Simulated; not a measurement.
# Au2Cl6Mo2, a composed functional: a self-consistent calculation at fixed positions

Program: an electronic-structure code (development build), plane waves with its own PAW datasets. The cell is a known structure type with other elements put in, at an estimated volume. It was generated, and needn't be a real material.

## Input

Lengths are in Å, energies in eV and positions fractional. Keys for the starting density, mixing and convergence are left out.

```yaml
crystal:
  lattice:
    - [0.0, 6.83389, 0.0]
    - [6.83389, 0.0, 0.0]
    - [3.416945, 3.416945, -4.969255]
  atoms:
    - { symbol: Au, position: [0.5, 0.5, 0.0] }
    - { symbol: Cl, position: [0.225, 0.225, 0.55] }
    - { symbol: Cl, position: [0.775, 0.775, 0.45] }
    - { symbol: Mo, position: [0.75, 0.25, 0.5] }
    - { symbol: Mo, position: [0.25, 0.75, 0.5] }
    - { symbol: Cl, position: [0.273, 0.273, 0.0] }
    - { symbol: Cl, position: [0.273, 0.727, 0.0] }
    - { symbol: Cl, position: [0.727, 0.727, 0.0] }
    - { symbol: Cl, position: [0.727, 0.273, 0.0] }
    - { symbol: Au, position: [0.0, 0.0, 0.0] }
kpoints:
  mp_grid: { grid: [2, 2, 2], shift: [0, 0, 0] }
magnetization:
  spin_polarized: false
scf:
  occupations: { method: fermi_dirac, width: 0.0317 }
hamiltonian:
  pseudopotentials: { kind: paw }
  xc:
    exchange: hjs_pbesol
    correlation: pbesol
    exx: { coeff: 0.219, omega: 0.294 }
basis:
  ecutwfc: 420
```

## Result

The hybrid ran on the mesh above. Its free energy and density were then corrected to a 3×3×4 mesh, by adding the change that a PBEsol run showed between the two meshes.

- Free energy: -42292.2087 eV per cell, -4229.2209 eV per atom (its zero depends on the PAW datasets)
- Valence electrons: 108
- k-points at the start of the run: 4
- Spin: not polarised

Electrons near each atom are the smooth valence density's integral over a sphere (radii in Å: Au 1.40, Cl 1.28, Mo 1.40). The spheres may overlap, only waves up to 11 Å⁻¹ are summed, and the values aren't ionic charges.

| Atom | Electrons |
|---|---|
| Au 1 | 18.50 |
| Cl 2 | 6.31 |
| Cl 3 | 6.31 |
| Mo 4 | 12.08 |
| Mo 5 | 12.08 |
| Cl 6 | 6.37 |
| Cl 7 | 6.36 |
| Cl 8 | 6.37 |
| Cl 9 | 6.36 |
| Au 10 | 18.11 |

Long-wave Fourier components of the smooth valence density, as its integral over the cell times exp(-iG·r), in electrons:

| h k l | d, Å | Re | Im |
|---|---|---|---|
| 0 1 0 | 5.631 | -1.43 | 0.00 |
| 0 1 1 | 5.631 | -1.43 | 0.00 |
| 1 0 0 | 5.631 | -1.43 | 0.00 |
| 1 0 1 | 5.631 | -1.43 | 0.00 |
| 0 0 1 | 4.969 | 21.0 | 0.00 |
| 1 1 1 | 4.832 | 20.7 | 0.00 |
| 1 -1 0 | 4.832 | 20.7 | 0.00 |
| 1 1 0 | 3.464 | 36.0 | 0.00 |
| 1 1 2 | 3.464 | 36.0 | 0.00 |
| 1 -1 1 | 3.464 | 36.0 | 0.00 |
| 1 -1 -1 | 3.464 | 36.0 | 0.00 |
| 0 2 1 | 3.417 | 35.6 | 0.00 |
| 2 0 1 | 3.417 | 35.6 | 0.00 |
| 0 1 2 | 2.981 | -4.99 | 0.00 |

This state isn't known to be the ground state.
